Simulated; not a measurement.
# Rb3NaS2O8, a composed functional: a self-consistent calculation at fixed positions

Program: an electronic-structure code (development build), plane waves with its own PAW datasets. The cell is a known structure type with other elements put in, at an estimated volume. It was generated, and needn't be a real material.

## Input

Lengths are in Å, energies in eV and positions fractional. Keys for the starting density, mixing and convergence are left out.

```yaml
crystal:
  lattice:
    - [2.920936, 5.059209, 0.0]
    - [-2.920936, 5.059209, 0.0]
    - [0.0, 0.0, 7.517165]
  atoms:
    - { symbol: Rb, position: [0.0, 0.0, 0.0] }
    - { symbol: Na, position: [0.0, 0.0, 0.5] }
    - { symbol: Rb, position: [0.66667, 0.66666, 0.6831] }
    - { symbol: Rb, position: [0.33333, 0.33334, 0.3169] }
    - { symbol: S, position: [0.66667, 0.66666, 0.2338] }
    - { symbol: S, position: [0.33333, 0.33334, 0.7662] }
    - { symbol: O, position: [0.66667, 0.66666, 0.0316] }
    - { symbol: O, position: [0.33333, 0.33334, 0.9684] }
    - { symbol: O, position: [0.8073, 0.3854, 0.3018] }
    - { symbol: O, position: [0.8073, 0.8073, 0.3018] }
    - { symbol: O, position: [0.3854, 0.8073, 0.3018] }
    - { symbol: O, position: [0.1927, 0.6146, 0.6982] }
    - { symbol: O, position: [0.6146, 0.1927, 0.6982] }
    - { symbol: O, position: [0.1927, 0.1927, 0.6982] }
kpoints:
  mp_grid: { grid: [4, 4, 3], shift: [0.0, 0.0, 0.5] }
magnetization:
  spin_polarized: false
scf:
  occupations: { method: gaussian, width: 0.0832 }
  lower_state_search: "off"
hamiltonian:
  pseudopotentials: { kind: paw }
  xc: { exchange: r2scan, correlation: pbesol }
basis:
  ecutwfc: 500
```

## Result

- Free energy: -17727.7579 eV per cell, -1266.2684 eV per atom (its zero depends on the PAW datasets)
- Energy extrapolated to zero smearing: -17727.7579 eV per cell
- Valence electrons: 96
- k-points at the start of the run: 9
- Spin: not polarised

Electrons near each atom are the smooth valence density's integral over a sphere (radii in Å: Rb 1.40, Na 1.40, S 1.32, O 0.95). The spheres may overlap, only waves up to 11 Å⁻¹ are summed, and the values aren't ionic charges.

| Atom | Electrons |
|---|---|
| Rb 1 | 7.47 |
| Na 2 | 8.24 |
| Rb 3 | 7.51 |
| Rb 4 | 7.51 |
| S 5 | 9.49 |
| S 6 | 9.49 |
| O 7 | 5.91 |
| O 8 | 5.91 |
| O 9 | 5.94 |
| O 10 | 5.94 |
| O 11 | 5.94 |
| O 12 | 5.94 |
| O 13 | 5.94 |
| O 14 | 5.94 |

Long-wave Fourier components of the smooth valence density, as its integral over the cell times exp(-iG·r), in electrons:

| h k l | d, Å | Re | Im |
|---|---|---|---|
| 0 0 1 | 7.517 | -5.61 | 0.00 |
| 1 1 0 | 5.059 | -2.36 | 0.00 |
| 0 1 0 | 5.059 | -2.36 | 0.00 |
| 1 0 0 | 5.059 | -2.36 | 0.00 |
| 1 1 1 | 4.197 | -15.2 | 0.00 |
| 1 1 -1 | 4.197 | 6.05 | 0.00 |
| 0 1 1 | 4.197 | 6.05 | 0.00 |
| 0 1 -1 | 4.197 | -15.2 | 0.00 |
| 1 0 1 | 4.197 | 6.05 | 0.00 |
| 1 0 -1 | 4.197 | -15.2 | 0.00 |
| 0 0 2 | 3.759 | -15.3 | 0.00 |
| 0 1 2 | 3.017 | 14.5 | 0.00 |
| 0 1 -2 | 3.017 | 9.34 | 0.00 |
| 1 0 2 | 3.017 | 14.5 | 0.00 |

This state isn't known to be the ground state.
